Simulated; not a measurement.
# Ba2TbF12, r2SCAN: a self-consistent calculation at fixed positions

Program: an electronic-structure code (development build), plane waves with its own PAW datasets. The cell is a crystal's, with a point defect. It was generated, and needn't be a real material.

## Input

Lengths are in Å, energies in eV and positions fractional. Keys for the starting density, mixing and convergence are left out.

```yaml
crystal:
  lattice:
    - [3.856235, 5.876297, -0.006281]
    - [3.794992, -5.835013, -0.063694]
    - [0.0498, -0.027544, -5.624899]
  atoms:
    - { symbol: Ba, position: [0.234307, 0.750609, 0.549387] }
    - { symbol: Ba, position: [0.755262, 0.261377, 0.424114] }
    - { symbol: Tb, position: [0.248156, 0.246144, 0.99461] }
    - { symbol: F, position: [0.430712, 0.569772, 0.841248] }
    - { symbol: F, position: [0.079293, 0.938178, 0.843395] }
    - { symbol: F, position: [0.573455, 0.425741, 0.144743] }
    - { symbol: F, position: [0.925724, 0.070998, 0.155002] }
    - { symbol: F, position: [0.677596, 0.939138, 0.747547] }
    - { symbol: F, position: [0.815794, 0.557313, 0.738928] }
    - { symbol: F, position: [0.926309, 0.674308, 0.251292] }
    - { symbol: F, position: [0.570377, 0.816048, 0.257008] }
    - { symbol: F, position: [0.324367, 0.065081, 0.255095] }
    - { symbol: F, position: [0.173201, 0.42635, 0.253308] }
    - { symbol: F, position: [0.069057, 0.319275, 0.719239] }
    - { symbol: F, position: [0.433909, 0.167922, 0.744859] }
kpoints:
  mp_grid: { grid: [3, 3, 3], shift: [0.5, 0.5, 0.0] }
magnetization:
  spin_polarized: false
scf:
  occupations: { method: fermi_dirac }
  lower_state_search: standard
hamiltonian:
  pseudopotentials: { kind: paw }
  xc: r2scan
basis:
  ecutwfc: 500
```

## Result

- Free energy: -31599.0218 eV per cell, -2106.6015 eV per atom (its zero depends on the PAW datasets)
- Energy extrapolated to zero smearing: -31598.5154 eV per cell
- Valence electrons: 123
- k-points at the start of the run: 14
- Spin: not polarised

Electrons near each atom are the smooth valence density's integral over a sphere (radii in Å: Ba 1.40, Tb 1.40, F 0.96). The spheres may overlap, only waves up to 11 Å⁻¹ are summed, and the values aren't ionic charges.

| Atom | Electrons |
|---|---|
| Ba 1 | 7.31 |
| Ba 2 | 7.33 |
| Tb 3 | 16.90 |
| F 4 | 6.56 |
| F 5 | 6.60 |
| F 6 | 6.57 |
| F 7 | 6.57 |
| F 8 | 6.44 |
| F 9 | 6.48 |
| F 10 | 6.49 |
| F 11 | 6.44 |
| F 12 | 6.70 |
| F 13 | 6.69 |
| F 14 | 6.68 |
| F 15 | 6.67 |

Long-wave Fourier components of the smooth valence density, as its integral over the cell times exp(-iG·r), in electrons:

| h k l | d, Å | Re | Im |
|---|---|---|---|
| 1 0 0 | 6.436 | 0.72 | -15.7 |
| 0 1 0 | 6.373 | 0.29 | -17.4 |
| 1 -1 0 | 5.855 | 16.4 | -1.30 |
| 0 0 1 | 5.624 | 15.2 | -0.28 |
| 0 1 1 | 4.260 | 1.26 | -13.3 |
| 1 0 1 | 4.256 | 0.32 | -14.0 |
| 1 0 -1 | 4.215 | -3.60 | -12.5 |
| 0 1 -1 | 4.175 | 0.96 | -14.5 |
| 1 -1 -1 | 4.076 | 31.8 | -1.51 |
| 1 -1 1 | 4.036 | 32.2 | 0.12 |
| 1 1 0 | 3.825 | -16.7 | -2.35 |
| 2 -1 0 | 3.492 | -0.43 | -11.9 |
| 1 -2 0 | 3.462 | 0.11 | 12.0 |
| 2 0 0 | 3.218 | -5.63 | -1.54 |

This state isn't known to be the ground state.
